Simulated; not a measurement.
# HgGe2S4, a composed functional: a self-consistent calculation at fixed positions

Program: an electronic-structure code (development build), plane waves with its own PAW datasets. The cell is a known structure type with other elements put in, at an estimated volume. It was generated, and needn't be a real material.

## Input

Lengths are in Å, energies in eV and positions fractional. Keys for the starting density, mixing and convergence are left out.

```yaml
crystal:
  lattice:
    - [0.0, 5.536733, 0.0]
    - [5.536733, 0.0, 0.0]
    - [2.768367, 2.768367, -5.143879]
  atoms:
    - { symbol: Hg, position: [0.0, 0.0, 0.0] }
    - { symbol: Ge, position: [0.5, 0.5, 0.0] }
    - { symbol: Ge, position: [0.75, 0.25, 0.5] }
    - { symbol: S, position: [0.4049, 0.4092, 0.7252] }
    - { symbol: S, position: [0.5908, 0.1301, 0.2748] }
    - { symbol: S, position: [0.8699, 0.8656, 0.7252] }
    - { symbol: S, position: [0.1344, 0.5951, 0.2748] }
kpoints:
  mp_grid: { grid: [2, 2, 2], shift: [0, 0, 0] }
magnetization:
  spin_polarized: false
scf:
  occupations: { method: fermi_dirac, width: 0.0653 }
hamiltonian:
  pseudopotentials: { kind: paw }
  xc:
    exchange: pbe
    correlation: pbe
    exx: [{ coeff: 0.235, omega: 1.068 }, { coeff: 0.039 }]
basis:
  ecutwfc: 420
```

## Result

The hybrid ran on the mesh above. Its free energy and density were then corrected to a 4×4×4 mesh, by adding the change that a PBE run showed between the two meshes.

- Free energy: -26015.9428 eV per cell, -3716.5633 eV per atom (its zero depends on the PAW datasets)
- Valence electrons: 72
- k-points at the start of the run: 4
- Spin: not polarised

Electrons near each atom are the smooth valence density's integral over a sphere (radii in Å: Hg 1.40, Ge 1.40, S 1.32). The spheres may overlap, only waves up to 11 Å⁻¹ are summed, and the values aren't ionic charges.

| Atom | Electrons |
|---|---|
| Hg 1 | 18.64 |
| Ge 2 | 13.20 |
| Ge 3 | 13.20 |
| S 4 | 5.40 |
| S 5 | 5.40 |
| S 6 | 5.40 |
| S 7 | 5.40 |

Long-wave Fourier components of the smooth valence density, as its integral over the cell times exp(-iG·r), in electrons:

| h k l | d, Å | Re | Im |
|---|---|---|---|
| 0 0 1 | 5.144 | 13.9 | 0.00 |
| 0 1 0 | 4.875 | 3.27 | -11.5 |
| 1 0 0 | 4.875 | 3.27 | 11.5 |
| 0 1 1 | 4.875 | 3.27 | 11.5 |
| 1 0 1 | 4.875 | 3.27 | -11.5 |
| 1 1 1 | 3.915 | 15.0 | 0.00 |
| 1 -1 0 | 3.915 | 15.0 | 0.00 |
| 1 1 0 | 3.115 | 32.4 | 10.9 |
| 1 1 2 | 3.115 | 32.4 | -10.9 |
| 1 -1 1 | 3.115 | 32.4 | 10.9 |
| 1 -1 -1 | 3.115 | 32.4 | -10.9 |
| 0 1 -1 | 2.915 | 3.83 | 9.38 |
| 1 0 -1 | 2.915 | 3.83 | -9.38 |
| 0 1 2 | 2.915 | 3.83 | -9.38 |

This state isn't known to be the ground state.
